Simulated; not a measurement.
# KO2Pr, a composed functional: a self-consistent calculation at fixed positions

Program: an electronic-structure code (development build), plane waves with its own PAW datasets. The cell matches entry 1527249 of the Crystallography Open Database, at 1.008 times its volume per atom.

## Input

Lengths are in Å, energies in eV and positions fractional. Keys for the starting density, mixing and convergence are left out.

```yaml
crystal:
  lattice:
    - [1.824988, 3.16097, 0.0]
    - [-1.824988, 3.16097, 0.0]
    - [0.0, -2.10731, 6.233709]
  atoms:
    - { symbol: K, position: [0.0, 0.0, 0.0] }
    - { symbol: O, position: [0.23, 0.23, 0.69] }
    - { symbol: O, position: [0.77, 0.77, 0.31] }
    - { symbol: Pr, position: [0.5, 0.5, 0.5] }
kpoints:
  mp_grid: { grid: [4, 4, 2], shift: [0, 0, 0] }
magnetization:
  spin_polarized: false
scf:
  occupations: { method: fermi_dirac }
hamiltonian:
  pseudopotentials: { kind: paw }
  xc:
    exchange: pbe
    correlation: pbe
    exx: { coeff: 0.142, omega: 0.335 }
basis:
  ecutwfc: 420
```

## Result

The hybrid ran on the mesh above. Its free energy and density were then corrected to a 6×6×3 mesh, by adding the change that a PBE run showed between the two meshes.

- Free energy: -9613.4000 eV per cell, -2403.3500 eV per atom (its zero depends on the PAW datasets)
- Valence electrons: 34
- k-points at the start of the run: 14
- Spin: not polarised

Electrons near each atom are the smooth valence density's integral over a sphere (radii in Å: K 1.40, O 0.95, Pr 1.40). The spheres may overlap, only waves up to 11 Å⁻¹ are summed, and the values aren't ionic charges.

| Atom | Electrons |
|---|---|
| K 1 | 7.88 |
| O 2 | 5.65 |
| O 3 | 5.65 |
| Pr 4 | 10.47 |

Long-wave Fourier components of the smooth valence density, as its integral over the cell times exp(-iG·r), in electrons:

| h k l | d, Å | Re | Im |
|---|---|---|---|
| 0 0 1 | 6.234 | -7.03 | 0.00 |
| 0 0 2 | 3.117 | 4.30 | 0.00 |
| 1 0 0 | 3.117 | 0.52 | 0.00 |
| 0 1 0 | 3.117 | 0.52 | 0.00 |
| 1 1 -1 | 3.117 | 0.52 | 0.00 |
| 1 0 -1 | 2.994 | 1.78 | 0.00 |
| 0 1 -1 | 2.994 | 1.78 | 0.00 |
| 1 1 0 | 2.994 | 1.78 | 0.00 |
| 1 0 1 | 2.619 | 16.3 | 0.00 |
| 0 1 1 | 2.619 | 16.3 | 0.00 |
| 1 1 -2 | 2.619 | 16.3 | 0.00 |
| 1 0 -2 | 2.414 | 4.50 | 0.00 |
| 0 1 -2 | 2.414 | 4.50 | 0.00 |
| 1 1 1 | 2.414 | 4.50 | 0.00 |

A later search on this cell and these settings reached a state 33 meV per atom lower, so the state above isn't the ground state.
